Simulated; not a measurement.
# S4Cu2O10, r2SCAN: a self-consistent calculation at fixed positions

Program: an electronic-structure code (development build), plane waves with its own PAW datasets. The cell is a known structure type with other elements put in, at an estimated volume. It was generated, and needn't be a real material.

## Input

Lengths are in Å, energies in eV and positions fractional. Keys for the starting density, mixing and convergence are left out.

```yaml
crystal:
  lattice:
    - [0.0, 4.702697, 0.0]
    - [5.980805, -2.351349, 0.0]
    - [2.885082, 0.0, -7.157739]
  atoms:
    - { symbol: S, position: [0.2044, 0.2798, 0.17017] }
    - { symbol: S, position: [0.9246, 0.7202, 0.32983] }
    - { symbol: S, position: [0.7956, 0.7202, 0.82983] }
    - { symbol: S, position: [0.0754, 0.2798, 0.67017] }
    - { symbol: Cu, position: [0.5, 0.0, 0.5] }
    - { symbol: Cu, position: [0.5, 0.0, 0.0] }
    - { symbol: O, position: [0.882, 0.0, 0.25] }
    - { symbol: O, position: [0.118, 0.0, 0.75] }
    - { symbol: O, position: [0.4009, 0.2512, 0.3407] }
    - { symbol: O, position: [0.1497, 0.7488, 0.1593] }
    - { symbol: O, position: [0.5991, 0.7488, 0.6593] }
    - { symbol: O, position: [0.8503, 0.2512, 0.8407] }
    - { symbol: O, position: [0.3987, 0.2524, 0.0126] }
    - { symbol: O, position: [0.1463, 0.7476, 0.4874] }
    - { symbol: O, position: [0.6013, 0.7476, 0.9874] }
    - { symbol: O, position: [0.8537, 0.2524, 0.5126] }
kpoints:
  mp_grid: { grid: [4, 3, 3], shift: [0.0, 0.5, 0.0] }
magnetization:
  spin_polarized: false
scf:
  occupations: { method: fermi_dirac, width: 0.0147 }
  lower_state_search: "off"
hamiltonian:
  pseudopotentials: { kind: paw }
  xc: r2scan
total_charge: -2
basis:
  ecutwfc: 500
```

## Result

- Free energy: -22544.2872 eV per cell, -1409.0180 eV per atom (its zero depends on the PAW datasets)
- Energy extrapolated to zero smearing: -22544.2864 eV per cell
- Valence electrons: 124
- k-points at the start of the run: 19
- Spin: not polarised

Electrons near each atom are the smooth valence density's integral over a sphere (radii in Å: S 1.32, Cu 1.40, O 0.95). The spheres may overlap, only waves up to 11 Å⁻¹ are summed, and the values aren't ionic charges.

| Atom | Electrons |
|---|---|
| S 1 | 6.79 |
| S 2 | 6.79 |
| S 3 | 6.79 |
| S 4 | 6.79 |
| Cu 5 | 19.59 |
| Cu 6 | 19.58 |
| O 7 | 5.77 |
| O 8 | 5.77 |
| O 9 | 5.85 |
| O 10 | 5.85 |
| O 11 | 5.85 |
| O 12 | 5.85 |
| O 13 | 5.84 |
| O 14 | 5.84 |
| O 15 | 5.84 |
| O 16 | 5.84 |

Long-wave Fourier components of the smooth valence density, as its integral over the cell times exp(-iG·r), in electrons:

| h k l | d, Å | Re | Im |
|---|---|---|---|
| 0 1 0 | 5.547 | 41.6 | 0.00 |
| 1 0 0 | 4.330 | -21.1 | 0.00 |
| 1 -1 0 | 4.330 | -21.1 | 0.00 |
| 1 0 1 | 3.970 | -17.6 | 0.00 |
| 1 -1 -1 | 3.970 | 17.6 | 0.00 |
| 0 1 2 | 3.703 | 27.4 | 0.00 |
| 0 0 2 | 3.579 | 26.3 | 0.00 |
| 1 0 -1 | 3.486 | 0.49 | 0.00 |
| 1 -1 1 | 3.486 | -0.49 | 0.00 |
| 1 1 1 | 3.021 | 14.0 | 0.00 |
| 1 -2 -1 | 3.021 | -14.0 | 0.00 |
| 1 0 2 | 2.980 | -46.3 | 0.00 |
| 1 -1 -2 | 2.980 | -46.3 | 0.00 |
| 1 1 0 | 2.907 | -26.0 | 0.00 |

This state isn't known to be the ground state.
